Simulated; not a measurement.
# O3Cu2Sr, PBE +U: a self-consistent calculation at fixed positions

Program: an electronic-structure code (development build), plane waves with its own PAW datasets. The cell is strained, with displaced atoms. It was generated, and needn't be a real material.

## Input

Lengths are in Å, energies in eV and positions fractional. Keys for the starting density, mixing and convergence are left out.

```yaml
crystal:
  lattice:
    - [3.866475, -0.105456, -0.058437]
    - [2.088323, -6.05567, -0.022198]
    - [0.051916, 0.004241, -3.485134]
  atoms:
    - { symbol: O, position: [0.495704, 0.980236, 0.011941] }
    - { symbol: Cu, position: [0.308963, 0.330747, 0.023599] }
    - { symbol: Cu, position: [0.653255, 0.675231, 0.991291] }
    - { symbol: O, position: [0.172306, 0.650363, 0.014822] }
    - { symbol: O, position: [0.848346, 0.328395, 0.984663] }
    - { symbol: Sr, position: [0.011977, 0.986079, 0.528814] }
kpoints:
  mp_grid: { grid: [5, 3, 5], shift: [0.0, 0.0, 0.5] }
magnetization:
  spin_polarized: true
scf:
  occupations: { method: fermi_dirac }
hamiltonian:
  pseudopotentials: { kind: paw }
  xc: pbe
  hubbard:
    projectors: all-electron-ortho-atomic
    sites: [{ species: Cu, l: d, u_eff: 1.5 }]
basis:
  ecutwfc: 420
```

## Result

- Free energy: -18496.2142 eV per cell, -3082.7024 eV per atom (its zero depends on the PAW datasets)
- Energy extrapolated to zero smearing: -18496.1788 eV per cell
- Valence electrons: 66
- k-points at the start of the run: 38
- Spin: collinear, with every site's spin moment under 0.01 μB

Electrons near each atom are the smooth valence density's integral over a sphere (radii in Å: O 0.95, Cu 1.40, Sr 1.40). The spheres may overlap, only waves up to 11 Å⁻¹ are summed, and the values aren't ionic charges.

| Atom | Electrons |
|---|---|
| O 1 | 5.68 |
| Cu 2 | 19.10 |
| Cu 3 | 19.20 |
| O 4 | 5.65 |
| O 5 | 5.65 |
| Sr 6 | 8.12 |

Long-wave Fourier components of the smooth valence density, as its integral over the cell times exp(-iG·r), in electrons:

| h k l | d, Å | Re | Im |
|---|---|---|---|
| 0 1 0 | 5.997 | -8.95 | 1.29 |
| 1 1 0 | 3.734 | -12.2 | -2.45 |
| 1 0 0 | 3.620 | -8.60 | -2.63 |
| 0 0 1 | 3.484 | 39.7 | -0.79 |
| 0 1 -1 | 3.017 | -16.4 | -1.01 |
| 0 1 1 | 3.008 | -20.1 | 1.44 |
| 0 2 0 | 2.998 | -11.0 | 2.04 |
| 1 2 0 | 2.854 | 19.5 | 0.93 |
| 1 -1 0 | 2.706 | 18.9 | 4.64 |
| 1 1 1 | 2.584 | -16.3 | -0.32 |
| 1 0 1 | 2.548 | -19.0 | -0.16 |
| 1 1 -1 | 2.512 | -21.4 | -4.05 |
| 1 0 -1 | 2.474 | -12.6 | -2.71 |
| 0 2 -1 | 2.277 | -18.0 | -0.42 |

This state isn't known to be the ground state.
